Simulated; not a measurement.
# SnErAu, PBE: a self-consistent calculation at fixed positions

Program: an electronic-structure code (development build), plane waves with its own PAW datasets. The cell matches entry 1510129 of the Crystallography Open Database, at 1.037 times its volume per atom.

## Input

Lengths are in Å, energies in eV and positions fractional. Keys for the starting density, mixing and convergence are left out.

```yaml
crystal:
  lattice:
    - [0.0, 3.34364, 3.34364]
    - [3.34364, 0.0, 3.34364]
    - [3.34364, 3.34364, 0.0]
  atoms:
    - { symbol: Sn, position: [0.0, 0.0, 0.0] }
    - { symbol: Er, position: [0.5, 0.5, 0.5] }
    - { symbol: Au, position: [0.25, 0.25, 0.25] }
kpoints:
  mp_grid: { grid: [5, 5, 5], shift: [0.0, 0.0, 0.0] }
magnetization:
  spin_polarized: false
scf:
  occupations: { method: fermi_dirac }
  lower_state_search: "off"
hamiltonian:
  pseudopotentials: { kind: paw }
  xc: pbe
basis:
  ecutwfc: 420
```

## Result

- Free energy: -31261.8362 eV per cell, -10420.6121 eV per atom (its zero depends on the PAW datasets)
- Energy extrapolated to zero smearing: -31261.5355 eV per cell
- Valence electrons: 55
- k-points at the start of the run: 10
- Spin: not polarised

Electrons near each atom are the smooth valence density's integral over a sphere (radii in Å: Sn 1.40, Er 1.40, Au 1.40). The spheres may overlap, only waves up to 11 Å⁻¹ are summed, and the values aren't ionic charges.

| Atom | Electrons |
|---|---|
| Sn 1 | 12.30 |
| Er 2 | 20.04 |
| Au 3 | 18.01 |

Long-wave Fourier components of the smooth valence density, as its integral over the cell times exp(-iG·r), in electrons:

| h k l | d, Å | Re | Im |
|---|---|---|---|
| 0 0 1 | 3.861 | -6.85 | -14.1 |
| 0 1 0 | 3.861 | -6.85 | -14.1 |
| 1 0 0 | 3.861 | -6.85 | -14.1 |
| 1 1 1 | 3.861 | -6.85 | 14.1 |
| 0 1 1 | 3.344 | 11.6 | 0.00 |
| 1 0 1 | 3.344 | 11.6 | 0.00 |
| 1 1 0 | 3.344 | 11.6 | 0.00 |
| 0 1 -1 | 2.364 | 27.5 | 0.00 |
| 1 0 -1 | 2.364 | 27.5 | 0.00 |
| 1 1 2 | 2.364 | 27.5 | 0.00 |
| 1 2 1 | 2.364 | 27.5 | 0.00 |
| 1 -1 0 | 2.364 | 27.5 | 0.00 |
| 2 1 1 | 2.364 | 27.5 | 0.00 |
| 0 1 2 | 2.016 | -5.13 | 7.02 |

This state isn't known to be the ground state.
